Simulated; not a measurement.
# Tb4Rh8Si8, PBE: a self-consistent calculation at fixed positions

Program: an electronic-structure code (development build), plane waves with its own PAW datasets. The cell is a slab in vacuum. It was generated, and needn't be a real material.

## Input

Lengths are in Å, energies in eV and positions fractional. Keys for the starting density, mixing and convergence are left out.

```yaml
crystal:
  lattice:
    - [3.955079, 0.0, 0.0]
    - [-2.271199, 5.501978, 0.0]
    - [0.0, 0.0, 28.656045]
  atoms:
    - { symbol: Tb, position: [0.140292, 0.244124, 0.119969] }
    - { symbol: Tb, position: [0.285102, 0.512149, 0.25615] }
    - { symbol: Tb, position: [0.453956, 0.783564, 0.393109] }
    - { symbol: Tb, position: [0.609003, 0.060828, 0.530349] }
    - { symbol: Rh, position: [0.849202, 0.674431, 0.084179] }
    - { symbol: Rh, position: [0.00762, 0.951106, 0.222584] }
    - { symbol: Rh, position: [0.166427, 0.226549, 0.358706] }
    - { symbol: Rh, position: [0.320365, 0.495674, 0.495691] }
    - { symbol: Rh, position: [0.271616, 0.532899, 0.01689] }
    - { symbol: Rh, position: [0.427782, 0.814399, 0.152855] }
    - { symbol: Rh, position: [0.586027, 0.080053, 0.291085] }
    - { symbol: Rh, position: [0.727955, 0.35112, 0.427053] }
    - { symbol: Si, position: [0.665074, 0.318183, 0.034985] }
    - { symbol: Si, position: [0.811371, 0.583554, 0.172563] }
    - { symbol: Si, position: [0.970371, 0.858494, 0.309196] }
    - { symbol: Si, position: [0.126807, 0.133295, 0.444485] }
    - { symbol: Si, position: [0.471677, 0.897262, 0.065807] }
    - { symbol: Si, position: [0.609471, 0.170248, 0.204651] }
    - { symbol: Si, position: [0.759663, 0.445433, 0.34108] }
    - { symbol: Si, position: [0.93181, 0.724049, 0.478542] }
kpoints:
  mp_grid: { grid: [5, 3, 1], shift: [0.5, 0.0, 0.0] }
magnetization:
  spin_polarized: false
scf:
  occupations: { method: fermi_dirac }
  lower_state_search: "off"
hamiltonian:
  pseudopotentials: { kind: paw }
  xc: pbe
basis:
  ecutwfc: 420
```

## Result

- Free energy: -96079.9064 eV per cell, -4803.9953 eV per atom (its zero depends on the PAW datasets)
- Energy extrapolated to zero smearing: -96078.1283 eV per cell
- Valence electrons: 244
- k-points at the start of the run: 8
- Spin: not polarised

Electrons near each atom are the smooth valence density's integral over a sphere (radii in Å: Tb 1.40, Rh 1.40, Si 1.40). The spheres may overlap, only waves up to 11 Å⁻¹ are summed, and the values aren't ionic charges.

| Atom | Electrons |
|---|---|
| Tb 1 | 16.84 |
| Tb 2 | 16.86 |
| Tb 3 | 16.86 |
| Tb 4 | 16.82 |
| Rh 5 | 16.44 |
| Rh 6 | 16.47 |
| Rh 7 | 16.50 |
| Rh 8 | 16.32 |
| Rh 9 | 16.26 |
| Rh 10 | 16.43 |
| Rh 11 | 16.47 |
| Rh 12 | 16.47 |
| Si 13 | 3.57 |
| Si 14 | 3.69 |
| Si 15 | 3.76 |
| Si 16 | 3.79 |
| Si 17 | 3.63 |
| Si 18 | 3.80 |
| Si 19 | 3.82 |
| Si 20 | 3.60 |

Long-wave Fourier components of the smooth valence density, as its integral over the cell times exp(-iG·r), in electrons:

| h k l | d, Å | Re | Im |
|---|---|---|---|
| 0 0 1 | 28.656 | -24.1 | -137 |
| 0 0 2 | 14.328 | 18.9 | -6.52 |
| 0 0 3 | 9.552 | -19.5 | -33.2 |
| 0 0 4 | 7.164 | 11.9 | -12.2 |
| 0 0 5 | 5.731 | -13.4 | -6.53 |
| 0 1 0 | 5.502 | -6.51 | -4.80 |
| 0 1 1 | 5.403 | -12.7 | 17.4 |
| 0 1 -1 | 5.403 | -12.7 | 31.6 |
| 0 1 2 | 5.136 | -12.1 | -6.34 |
| 0 1 -2 | 5.136 | -51.4 | 2.19 |
| 0 0 6 | 4.776 | -4.10 | -11.8 |
| 0 1 3 | 4.768 | -8.03 | 19.3 |
| 0 1 -3 | 4.768 | -15.3 | -33.2 |
| 0 1 4 | 4.364 | -24.9 | -4.05 |

This state isn't known to be the ground state.
